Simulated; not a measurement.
# PbTiO3, PBE0: a self-consistent calculation at fixed positions

Program: an electronic-structure code (development build), plane waves with its own PAW datasets. The cell is strained, with displaced atoms. It was generated, and needn't be a real material.

## Input

Lengths are in Å, energies in eV and positions fractional. Keys for the starting density, mixing and convergence are left out.

```yaml
crystal:
  lattice:
    - [3.906362, -0.041664, -0.013303]
    - [-0.043862, 4.199632, 0.013933]
    - [-0.012887, 0.012821, 3.779492]
  atoms:
    - { symbol: Pb, position: [0.988697, 0.955255, 0.98176] }
    - { symbol: Ti, position: [0.464655, 0.506599, 0.453023], spin: 1.0 }
    - { symbol: O, position: [0.519433, 0.505404, 0.977044] }
    - { symbol: O, position: [0.504036, 0.967954, 0.511494] }
    - { symbol: O, position: [0.961366, 0.469077, 0.5395] }
kpoints:
  mp_grid: { grid: [3, 3, 3], shift: [0, 0, 0] }
magnetization:
  spin_polarized: true
scf:
  occupations: { method: methfessel_paxton, width: 0.0851 }
hamiltonian:
  pseudopotentials: { kind: paw }
  xc: pbe0
basis:
  ecutwfc: 420
```

## Result

The hybrid ran on the mesh above. Its free energy and density were then corrected to a 5×4×5 mesh, by adding the change that a PBE run showed between the two meshes.

- Free energy: -16111.5897 eV per cell, -3222.3179 eV per atom (its zero depends on the PAW datasets)
- Valence electrons: 44
- k-points at the start of the run: 14
- Spin: collinear, with every site's spin moment under 0.01 μB

Electrons near each atom are the smooth valence density's integral over a sphere (radii in Å: Pb 1.40, Ti 1.40, O 0.95). The spheres may overlap, only waves up to 11 Å⁻¹ are summed, and the values aren't ionic charges.

| Atom | Electrons |
|---|---|
| Pb 1 | 11.77 |
| Ti 2 | 11.86 |
| O 3 | 5.79 |
| O 4 | 5.69 |
| O 5 | 5.73 |

Long-wave Fourier components of the smooth valence density, as the integral over the cell of the density times exp(-iG·r), in electrons:

| h k l | d, Å | Re | Im |
|---|---|---|---|
| 0 1 0 | 4.199 | -4.71 | 3.29 |
| 1 0 0 | 3.906 | -4.23 | 0.79 |
| 0 0 1 | 3.779 | -3.89 | 0.94 |
| 1 -1 0 | 2.890 | 9.31 | 0.72 |
| 1 1 0 | 2.830 | 9.31 | 0.29 |
| 0 1 1 | 2.818 | 8.68 | 3.07 |
| 0 1 -1 | 2.800 | 8.64 | 0.34 |
| 1 0 -1 | 2.725 | 9.61 | -1.48 |
| 1 0 1 | 2.707 | 7.98 | 3.95 |
| 1 -1 -1 | 2.307 | 10.2 | -1.88 |
| 1 -1 1 | 2.285 | 11.2 | -5.07 |
| 1 1 -1 | 2.266 | 9.33 | 3.99 |
| 1 1 1 | 2.265 | 10.5 | 0.84 |
| 0 2 0 | 2.099 | 18.3 | 4.37 |

This state isn't known to be the ground state. A hybrid can settle in a wrong state on a partly filled d or f shell, so these values are doubtful.
